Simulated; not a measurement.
# AlCH5, a composed functional: a self-consistent calculation at fixed positions

Program: an electronic-structure code (development build), plane waves with its own PAW datasets. The system is an isolated atom, molecule or cluster in a periodic box.

## Input

Lengths are in Å, energies in eV and positions fractional. Keys for the starting density, mixing and convergence are left out.

```yaml
crystal:
  lattice:
    - [10.2887, 0.0, 0.0]
    - [0.0, 10.568914, 0.0]
    - [0.0, 0.0, 11.34225]
  atoms:
    - { symbol: Al, position: [0.458965256, 0.502224798, 0.415456771] }
    - { symbol: C, position: [0.519767629, 0.473024959, 0.583882553] }
    - { symbol: H, position: [0.385726563, 0.384606013, 0.349897487] }
    - { symbol: H, position: [0.463166822, 0.624500212, 0.361232584] }
    - { symbol: H, position: [0.500555623, 0.375499788, 0.598974927] }
    - { symbol: H, position: [0.614273437, 0.501159765, 0.586434491] }
    - { symbol: H, position: [0.454034421, 0.535008603, 0.650102513] }
kpoints:
  mp_grid: { grid: [1, 1, 1], shift: [0.0, 0.0, 0.0] }
magnetization:
  spin_polarized: false
scf:
  occupations: { method: fermi_dirac }
  lower_state_search: "off"
hamiltonian:
  pseudopotentials: { kind: paw }
  xc:
    exchange: { pbe: { weight: 1.0, kappa: 1.208, mu: 0.1559 } }
    correlation: pbesol
basis:
  ecutwfc: 420
```

## Result

- Free energy: -858.0397 eV per cell, -122.5771 eV per atom (its zero depends on the PAW datasets)
- Energy extrapolated to zero smearing: -858.0397 eV per cell
- Valence electrons: 12
- k-points at the start of the run: 1
- Spin: not polarised

Electrons near each atom are the smooth valence density's integral over a sphere (radii in Å: Al 1.40, C 1.06, H 0.66). The spheres may overlap, only waves up to 11 Å⁻¹ are summed, and the values aren't ionic charges.

| Atom | Electrons |
|---|---|
| Al 1 | 2.45 |
| C 2 | 4.42 |
| H 3 | 0.67 |
| H 4 | 0.75 |
| H 5 | 0.90 |
| H 6 | 0.96 |
| H 7 | 0.74 |

Long-wave Fourier components of the smooth valence density, as its integral over the cell times exp(-iG·r), in electrons:

| h k l | d, Å | Re | Im |
|---|---|---|---|
| 0 0 1 | 11.342 | -8.96 | 0.89 |
| 0 1 0 | 10.569 | -10.3 | -1.06 |
| 1 0 0 | 10.289 | -10.7 | -0.75 |
| 0 1 1 | 7.732 | 8.37 | -0.36 |
| 0 1 -1 | 7.732 | 7.23 | 2.11 |
| 1 0 1 | 7.620 | 6.56 | -0.80 |
| 1 0 -1 | 7.620 | 9.44 | 1.31 |
| 1 1 0 | 7.372 | 9.01 | 1.27 |
| 1 -1 0 | 7.372 | 9.40 | -0.42 |
| 1 1 1 | 6.181 | -6.41 | 0.85 |
| 1 1 -1 | 6.181 | -7.38 | -2.45 |
| 1 -1 1 | 6.181 | -5.23 | 1.63 |
| 1 -1 -1 | 6.181 | -8.91 | -0.30 |
| 0 0 2 | 5.671 | 2.49 | -2.11 |

This state isn't known to be the ground state.
